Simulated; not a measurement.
# O2Rh2Br6, r2SCAN with spin-orbit coupling: a self-consistent calculation at fixed positions

Program: an electronic-structure code (development build), plane waves with its own PAW datasets. The cell is a known structure type with other elements put in, at an estimated volume. It was generated, and needn't be a real material.

## Input

Lengths are in Å, energies in eV and positions fractional. Keys for the starting density, mixing and convergence are left out.

```yaml
crystal:
  lattice:
    - [0.0, 3.725364, 0.0]
    - [8.137384, -1.862682, 0.0]
    - [3.606318, 0.0, -8.227136]
  atoms:
    - { symbol: O, position: [0.731, 0.462, 0.579] }
    - { symbol: O, position: [0.269, 0.538, 0.421] }
    - { symbol: Rh, position: [0.196, 0.392, 0.6849] }
    - { symbol: Rh, position: [0.804, 0.608, 0.3151] }
    - { symbol: Br, position: [0.33, 0.66, 0.7505] }
    - { symbol: Br, position: [0.67, 0.34, 0.2495] }
    - { symbol: Br, position: [0.6169, 0.2338, 0.9341] }
    - { symbol: Br, position: [0.3831, 0.7662, 0.0659] }
    - { symbol: Br, position: [0.0479, 0.0958, 0.6497] }
    - { symbol: Br, position: [0.9521, 0.9042, 0.3503] }
kpoints:
  mp_grid: { grid: [5, 3, 3], shift: [0.5, 0.0, 0.5] }
magnetization:
  noncollinear: true
  spin_orbit: true
scf:
  occupations: { method: fermi_dirac }
hamiltonian:
  pseudopotentials: { kind: paw_fr }
  xc: r2scan
basis:
  ecutwfc: 500
```

## Result

- Free energy: -30686.3764 eV per cell, -3068.6376 eV per atom (its zero depends on the PAW datasets)
- Energy extrapolated to zero smearing: -30686.1512 eV per cell
- Valence electrons: 88
- k-points at the start of the run: 23
- Spin: spinor wavefunctions, with every site's spin moment under 0.01 μB

Electrons near each atom are the smooth valence density's integral over a sphere (radii in Å: O 0.95, Rh 1.40, Br 1.40). The spheres may overlap, only waves up to 11 Å⁻¹ are summed, and the values aren't ionic charges.

| Atom | Electrons |
|---|---|
| O 1 | 5.52 |
| O 2 | 5.52 |
| Rh 3 | 16.04 |
| Rh 4 | 16.04 |
| Br 5 | 5.95 |
| Br 6 | 5.95 |
| Br 7 | 5.91 |
| Br 8 | 5.91 |
| Br 9 | 5.92 |
| Br 10 | 5.92 |

Long-wave Fourier components of the smooth valence density, as its integral over the cell times exp(-iG·r), in electrons:

| h k l | d, Å | Re | Im |
|---|---|---|---|
| 0 0 1 | 8.227 | -18.6 | 0.00 |
| 0 1 0 | 7.453 | -30.5 | 0.00 |
| 0 1 1 | 7.128 | 33.6 | 0.00 |
| 0 1 -1 | 4.669 | -3.41 | 0.00 |
| 0 1 2 | 4.432 | -0.63 | 0.00 |
| 0 0 2 | 4.114 | -17.4 | 0.00 |
| 0 2 1 | 4.062 | -29.3 | 0.00 |
| 0 2 0 | 3.726 | 5.83 | 0.00 |
| 1 0 0 | 3.614 | 4.82 | 0.00 |
| 1 -1 0 | 3.614 | 4.82 | 0.00 |
| 0 2 2 | 3.564 | 13.8 | 0.00 |
| 1 0 1 | 3.434 | 10.7 | 0.00 |
| 1 -1 -1 | 3.434 | 10.7 | 0.00 |
| 1 0 -1 | 3.196 | -29.8 | 0.00 |

A later search on this cell and these settings reached a state 6.2 meV per atom lower, so the state above isn't the ground state.
